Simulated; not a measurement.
# Ag2In4, HSE06: a self-consistent calculation at fixed positions

Program: an electronic-structure code (development build), plane waves with its own PAW datasets. The cell is strained, with displaced atoms. It was generated, and needn't be a real material.

## Input

Lengths are in Å, energies in eV and positions fractional. Keys for the starting density, mixing and convergence are left out.

```yaml
crystal:
  lattice:
    - [-0.01983, -0.034981, 5.670152]
    - [3.53853, -3.565313, 2.844362]
    - [3.451013, 3.457966, -2.868668]
  atoms:
    - { symbol: Ag, position: [0.257584, 0.997211, 0.998141] }
    - { symbol: Ag, position: [0.751434, 0.993353, 0.992892] }
    - { symbol: In, position: [0.662536, 0.501078, 0.82078] }
    - { symbol: In, position: [0.149956, 0.182184, 0.491828] }
    - { symbol: In, position: [0.334753, 0.499869, 0.187501] }
    - { symbol: In, position: [0.848362, 0.806806, 0.503544] }
kpoints:
  mp_grid: { grid: [3, 2, 2], shift: [0, 0, 0] }
magnetization:
  spin_polarized: false
scf:
  occupations: { method: fermi_dirac }
hamiltonian:
  pseudopotentials: { kind: paw }
  xc: hse06
basis:
  ecutwfc: 420
```

## Result

The hybrid ran on the mesh above. Its free energy and density were then corrected to a 4×4×4 mesh, by adding the change that a PBE run showed between the two meshes.

- Free energy: -37594.8895 eV per cell, -6265.8149 eV per atom (its zero depends on the PAW datasets)
- Valence electrons: 90
- k-points at the start of the run: 8
- Spin: not polarised

Electrons near each atom are the smooth valence density's integral over a sphere (radii in Å: Ag 1.40, In 1.40). The spheres may overlap, only waves up to 11 Å⁻¹ are summed, and the values aren't ionic charges.

| Atom | Electrons |
|---|---|
| Ag 1 | 18.13 |
| Ag 2 | 18.13 |
| In 3 | 11.36 |
| In 4 | 11.36 |
| In 5 | 11.35 |
| In 6 | 11.36 |

Long-wave Fourier components of the smooth valence density, as its integral over the cell times exp(-iG·r), in electrons:

| h k l | d, Å | Re | Im |
|---|---|---|---|
| 0 1 0 | 5.018 | 19.6 | 1.30 |
| 0 0 1 | 4.866 | 20.0 | 0.39 |
| 1 1 -1 | 4.429 | -0.82 | -0.07 |
| 1 0 -1 | 4.418 | 0.30 | 0.49 |
| 1 1 0 | 4.387 | -1.28 | -0.36 |
| 1 0 0 | 4.376 | 0.73 | -0.01 |
| 0 1 1 | 3.494 | 13.8 | 1.47 |
| 0 1 -1 | 3.493 | 15.2 | -0.23 |
| 2 1 -1 | 2.835 | 4.43 | 2.36 |
| 1 2 -1 | 2.772 | 21.2 | 1.05 |
| 1 -1 -1 | 2.764 | -21.4 | 0.28 |
| 1 2 0 | 2.762 | -21.8 | -1.07 |
| 1 -1 0 | 2.753 | 20.6 | -0.30 |
| 1 1 -2 | 2.727 | -21.6 | -0.87 |

This state isn't known to be the ground state.
